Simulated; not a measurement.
# Y2Re2, PBEsol +U: a self-consistent calculation at fixed positions

Program: an electronic-structure code (development build), plane waves with its own PAW datasets. The cell is a known structure type with other elements put in, at an estimated volume. It was generated, and needn't be a real material.

## Input

Lengths are in Å, energies in eV and positions fractional. Keys for the starting density, mixing and convergence are left out.

```yaml
crystal:
  lattice:
    - [0.0, 2.65968773, 2.65968773]
    - [5.31937546, 0.0, 5.31937546]
    - [2.65968773, 2.65968773, 0.0]
  atoms:
    - { symbol: "Y", position: [0.0, 0.0, 0.0] }
    - { symbol: "Y", position: [0.0, 0.5, 0.0] }
    - { symbol: Re, position: [0.5, 0.25, 0.5], spin: 2, spin_axis: [1.0, 0.0, 0.0] }
    - { symbol: Re, position: [0.5, 0.75, 0.5], spin: 2, spin_axis: [-0.5, 0.86602, 0.0] }
kpoints:
  mp_grid: { grid: [6, 3, 6], shift: [0.0, 0.0, 0.0] }
magnetization:
  noncollinear: true
  spin_orbit: false
scf:
  occupations: { method: fermi_dirac }
hamiltonian:
  pseudopotentials: { kind: paw }
  xc: pbesol
  hubbard:
    projectors: all-electron-ortho-atomic
    sites: [{ species: Re, l: d, u_eff: 3.24 }]
basis:
  ecutwfc: 420
```

## Result

- Free energy: -29050.7914 eV per cell, -7262.6979 eV per atom (its zero depends on the PAW datasets)
- Energy extrapolated to zero smearing: -29050.7373 eV per cell
- Valence electrons: 52
- k-points at the start of the run: 56
- Spin: spinor wavefunctions
- Total spin moment of the cell: about (2.0, 3.5, 0.0) μB

Electrons near each atom are the smooth valence density's integral over a sphere (radii in Å: Y 1.40, Re 1.40). The spheres may overlap, only waves up to 11 Å⁻¹ are summed, and the values aren't ionic charges. The spin moments are the program's own, under a smooth weight round each atom that overlaps its neighbours', so an atom can show some of a neighbour's spin and they needn't add up to the total.

| Atom | Electrons | Spin moment (x, y, z), μB |
|---|---|---|
| Y 1 | 9.60 | 0.01, 0.01, 0.00 |
| Y 2 | 9.60 | 0.01, 0.01, 0.00 |
| Re 3 | 13.93 | 0.76, 1.32, 0.00 |
| Re 4 | 13.93 | 0.76, 1.32, 0.00 |

Eigenvalues of the Hubbard occupation matrices (spin and orbital together):

- Re 3 5d: 0.31 0.31 0.32 0.51 0.53 0.83 0.83 0.83 0.86 0.86
- Re 4 5d: 0.31 0.31 0.32 0.51 0.53 0.83 0.83 0.83 0.86 0.86

Long-wave Fourier components of the smooth valence density, as its integral over the cell times exp(-iG·r), in electrons:

| h k l | d, Å | Re | Im |
|---|---|---|---|
| 0 0 1 | 3.071 | -6.08 | 0.00 |
| 0 2 0 | 3.071 | -6.08 | 0.00 |
| 1 0 0 | 3.071 | -6.08 | 0.00 |
| 1 2 1 | 3.071 | -6.08 | 0.00 |
| 0 2 1 | 2.660 | 23.6 | 0.00 |
| 1 0 1 | 2.660 | 23.6 | 0.00 |
| 1 2 0 | 2.660 | 23.6 | 0.00 |
| 0 2 -1 | 1.881 | 13.0 | 0.00 |
| 1 0 -1 | 1.881 | 13.0 | 0.00 |
| 1 2 2 | 1.881 | 13.0 | 0.00 |
| 1 4 1 | 1.881 | 13.0 | 0.00 |
| 1 -2 0 | 1.881 | 13.0 | 0.00 |
| 2 2 1 | 1.881 | 13.0 | 0.00 |
| 0 2 2 | 1.604 | -2.40 | 0.00 |

This state isn't known to be the ground state.
